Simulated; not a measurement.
# Sb4Zr4Pd4, r2SCAN: a self-consistent calculation at fixed positions

Program: an electronic-structure code (development build), plane waves with its own PAW datasets. The cell matches entry 1526315 of the Crystallography Open Database, at 1.006 times its volume per atom.

## Input

Lengths are in Å, energies in eV and positions fractional. Keys for the starting density, mixing and convergence are left out.

```yaml
crystal:
  lattice:
    - [6.826989, 0.0, 0.0]
    - [0.0, 4.297176, 0.0]
    - [0.0, 0.0, 7.885002]
  atoms:
    - { symbol: Sb, position: [0.2584, 0.25, 0.109] }
    - { symbol: Sb, position: [0.2416, 0.75, 0.609] }
    - { symbol: Sb, position: [0.7584, 0.25, 0.391] }
    - { symbol: Sb, position: [0.7416, 0.75, 0.891] }
    - { symbol: Zr, position: [0.5201, 0.25, 0.6983] }
    - { symbol: Zr, position: [0.9799, 0.75, 0.1983] }
    - { symbol: Zr, position: [0.0201, 0.25, 0.8017] }
    - { symbol: Zr, position: [0.4799, 0.75, 0.3017] }
    - { symbol: Pd, position: [0.6549, 0.25, 0.068] }
    - { symbol: Pd, position: [0.8451, 0.75, 0.568] }
    - { symbol: Pd, position: [0.1549, 0.25, 0.432] }
    - { symbol: Pd, position: [0.3451, 0.75, 0.932] }
kpoints:
  mp_grid: { grid: [3, 4, 3], shift: [0.0, 0.0, 0.5] }
magnetization:
  spin_polarized: false
scf:
  occupations: { method: gaussian, width: 0.1851 }
  lower_state_search: "off"
hamiltonian:
  pseudopotentials: { kind: paw }
  xc: r2scan
basis:
  ecutwfc: 500
```

## Result

- Free energy: -70729.2621 eV per cell, -5894.1052 eV per atom (its zero depends on the PAW datasets)
- Energy extrapolated to zero smearing: -70729.2214 eV per cell
- Valence electrons: 180
- k-points at the start of the run: 12
- Spin: not polarised

Electrons near each atom are the smooth valence density's integral over a sphere (radii in Å: Sb 1.40, Zr 1.40, Pd 1.40). The spheres may overlap, only waves up to 11 Å⁻¹ are summed, and the values aren't ionic charges.

| Atom | Electrons |
|---|---|
| Sb 1 | 13.45 |
| Sb 2 | 13.45 |
| Sb 3 | 13.45 |
| Sb 4 | 13.45 |
| Zr 5 | 9.95 |
| Zr 6 | 9.95 |
| Zr 7 | 9.95 |
| Zr 8 | 9.95 |
| Pd 9 | 17.55 |
| Pd 10 | 17.55 |
| Pd 11 | 17.55 |
| Pd 12 | 17.55 |

Long-wave Fourier components of the smooth valence density, as its integral over the cell times exp(-iG·r), in electrons:

| h k l | d, Å | Re | Im |
|---|---|---|---|
| 1 0 1 | 5.161 | -21.9 | 0.00 |
| 1 0 -1 | 5.161 | -21.9 | 0.00 |
| 0 0 2 | 3.942 | 20.6 | 0.00 |
| 0 1 1 | 3.773 | -20.9 | 0.00 |
| 0 1 -1 | 3.773 | 20.9 | 0.00 |
| 1 0 2 | 3.414 | -4.34 | 0.00 |
| 1 0 -2 | 3.414 | 4.34 | 0.00 |
| 2 0 0 | 3.413 | -31.9 | 0.00 |
| 1 1 1 | 3.302 | 7.03 | 0.00 |
| 1 1 -1 | 3.302 | 7.03 | 0.00 |
| 1 -1 1 | 3.302 | -7.03 | 0.00 |
| 1 -1 -1 | 3.302 | -7.03 | 0.00 |
| 2 0 1 | 3.133 | -10.4 | 0.00 |
| 2 0 -1 | 3.133 | 10.4 | 0.00 |

This state isn't known to be the ground state.
